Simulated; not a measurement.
# YRu2Si2, r2SCAN: a self-consistent calculation at fixed positions

Program: an electronic-structure code (development build), plane waves with its own PAW datasets. The cell is strained, with displaced atoms. It was generated, and needn't be a real material.

## Input

Lengths are in Å, energies in eV and positions fractional. Keys for the starting density, mixing and convergence are left out.

```yaml
crystal:
  lattice:
    - [-0.035943, 4.081102, 0.066971]
    - [4.181647, -0.035943, -0.052562]
    - [2.133166, 1.945732, -4.79946]
  atoms:
    - { symbol: "Y", position: [0.996912, 0.008502, 0.014311] }
    - { symbol: Ru, position: [0.77437, 0.250768, 0.509936] }
    - { symbol: Ru, position: [0.261868, 0.727922, 0.526299] }
    - { symbol: Si, position: [0.364461, 0.390389, 0.257735] }
    - { symbol: Si, position: [0.638081, 0.625772, 0.733989] }
kpoints:
  mp_grid: { grid: [5, 5, 4], shift: [0.5, 0.0, 0.0] }
magnetization:
  spin_polarized: false
scf:
  occupations: { method: fermi_dirac }
  lower_state_search: "off"
hamiltonian:
  pseudopotentials: { kind: paw }
  xc: r2scan
basis:
  ecutwfc: 500
```

## Result

- Free energy: -16923.7013 eV per cell, -3384.7403 eV per atom (its zero depends on the PAW datasets)
- Energy extrapolated to zero smearing: -16923.6568 eV per cell
- Valence electrons: 51
- k-points at the start of the run: 51
- Spin: not polarised

Electrons near each atom are the smooth valence density's integral over a sphere (radii in Å: Y 1.40, Ru 1.40, Si 1.40). The spheres may overlap, only waves up to 11 Å⁻¹ are summed, and the values aren't ionic charges.

| Atom | Electrons |
|---|---|
| Y 1 | 8.83 |
| Ru 2 | 15.57 |
| Ru 3 | 15.60 |
| Si 4 | 3.92 |
| Si 5 | 4.28 |

Long-wave Fourier components of the smooth valence density, as its integral over the cell times exp(-iG·r), in electrons:

| h k l | d, Å | Re | Im |
|---|---|---|---|
| 0 0 1 | 4.804 | -18.5 | 2.27 |
| 0 1 1 | 3.868 | 4.80 | -0.94 |
| 0 1 0 | 3.799 | 2.21 | -0.33 |
| 1 0 0 | 3.799 | 5.15 | 0.05 |
| 1 0 1 | 3.712 | 4.27 | -0.56 |
| 1 -1 0 | 2.944 | -11.6 | 3.96 |
| 1 1 1 | 2.895 | -11.6 | 2.36 |
| 0 1 2 | 2.573 | 5.76 | -1.08 |
| 1 0 -1 | 2.559 | 3.75 | 0.46 |
| 1 -1 -1 | 2.557 | 20.3 | -0.46 |
| 0 1 -1 | 2.512 | 6.92 | 0.45 |
| 1 1 0 | 2.486 | 19.7 | -0.91 |
| 1 0 2 | 2.481 | 3.86 | -0.27 |
| 1 1 2 | 2.474 | 18.9 | -5.12 |

This state isn't known to be the ground state.
